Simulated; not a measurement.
# Cu2Tb2Sn2Li2ZrTeO6, a composed functional: a self-consistent calculation at fixed positions

Program: an electronic-structure code (development build), plane waves with its own PAW datasets. The cell is a stack of two films. It was generated, and needn't be a real material.

## Input

Lengths are in Å, energies in eV and positions fractional. Keys for the starting density, mixing and convergence are left out.

```yaml
crystal:
  lattice:
    - [4.913035, 0.105071, -0.112863]
    - [0.16589, 7.854173, -0.063953]
    - [-0.165465, -0.059386, 7.141451]
  atoms:
    - { symbol: Cu, position: [0.271955, 0.735351, 0.431861] }
    - { symbol: Cu, position: [0.273986, 0.224147, 0.08597] }
    - { symbol: Tb, position: [0.771721, 0.478248, 0.259896] }
    - { symbol: Tb, position: [0.776788, 0.970207, 0.26184] }
    - { symbol: Sn, position: [0.273925, 0.221245, 0.424425] }
    - { symbol: Sn, position: [0.275071, 0.721415, 0.087847] }
    - { symbol: Li, position: [0.038485, 0.702054, 0.718559] }
    - { symbol: Li, position: [0.058222, 0.17745, 0.677264] }
    - { symbol: Zr, position: [0.553674, 0.89895, 0.645721] }
    - { symbol: Te, position: [0.555994, 0.404739, 0.658698] }
    - { symbol: O, position: [0.418985, 0.168397, 0.630991] }
    - { symbol: O, position: [0.358952, 0.8574, 0.906426] }
    - { symbol: O, position: [0.878077, 0.96869, 0.798511] }
    - { symbol: O, position: [0.230175, 0.480811, 0.806006] }
    - { symbol: O, position: [0.738965, 0.352644, 0.903207] }
    - { symbol: O, position: [0.688513, 0.64681, 0.645686] }
kpoints:
  mp_grid: { grid: [4, 3, 3], shift: [0.5, 0.0, 0.5] }
magnetization:
  spin_polarized: false
scf:
  occupations: { method: fermi_dirac }
  lower_state_search: standard
hamiltonian:
  pseudopotentials: { kind: paw }
  xc: { exchange: r2scan, correlation: pbe }
basis:
  ecutwfc: 500
```

## Result

- Free energy: -60242.6670 eV per cell, -3765.1667 eV per atom (its zero depends on the PAW datasets)
- Energy extrapolated to zero smearing: -60242.4704 eV per cell
- Valence electrons: 174
- k-points at the start of the run: 18
- Spin: not polarised

Electrons near each atom are the smooth valence density's integral over a sphere (radii in Å: Cu 1.40, Tb 1.40, Sn 1.40, Li 1.40, Zr 1.40, Te 1.40, O 0.95). The spheres may overlap, only waves up to 11 Å⁻¹ are summed, and the values aren't ionic charges.

| Atom | Electrons |
|---|---|
| Cu 1 | 18.63 |
| Cu 2 | 18.17 |
| Tb 3 | 16.64 |
| Tb 4 | 16.73 |
| Sn 5 | 13.50 |
| Sn 6 | 12.80 |
| Li 7 | 3.45 |
| Li 8 | 3.57 |
| Zr 9 | 10.35 |
| Te 10 | 14.57 |
| O 11 | 6.16 |
| O 12 | 5.84 |
| O 13 | 5.64 |
| O 14 | 5.61 |
| O 15 | 5.62 |
| O 16 | 5.78 |

Long-wave Fourier components of the smooth valence density, as its integral over the cell times exp(-iG·r), in electrons:

| h k l | d, Å | Re | Im |
|---|---|---|---|
| 0 1 0 | 7.848 | -2.57 | -0.71 |
| 0 0 1 | 7.135 | -13.5 | -11.6 |
| 0 1 -1 | 5.319 | 0.01 | -5.01 |
| 0 1 1 | 5.240 | 2.29 | -13.1 |
| 1 0 0 | 4.906 | -25.0 | -17.7 |
| 1 1 0 | 4.241 | 3.66 | -0.88 |
| 1 0 -1 | 4.131 | 14.1 | 9.31 |
| 1 -1 0 | 4.084 | 3.70 | -6.70 |
| 1 0 1 | 3.959 | 7.90 | -18.2 |
| 0 2 0 | 3.924 | -17.3 | 12.4 |
| 1 1 -1 | 3.724 | 0.26 | -5.38 |
| 1 -1 -1 | 3.591 | -0.11 | -0.60 |
| 1 1 1 | 3.572 | -7.77 | 2.79 |
| 0 0 2 | 3.568 | -13.9 | -11.8 |

This state isn't known to be the ground state.
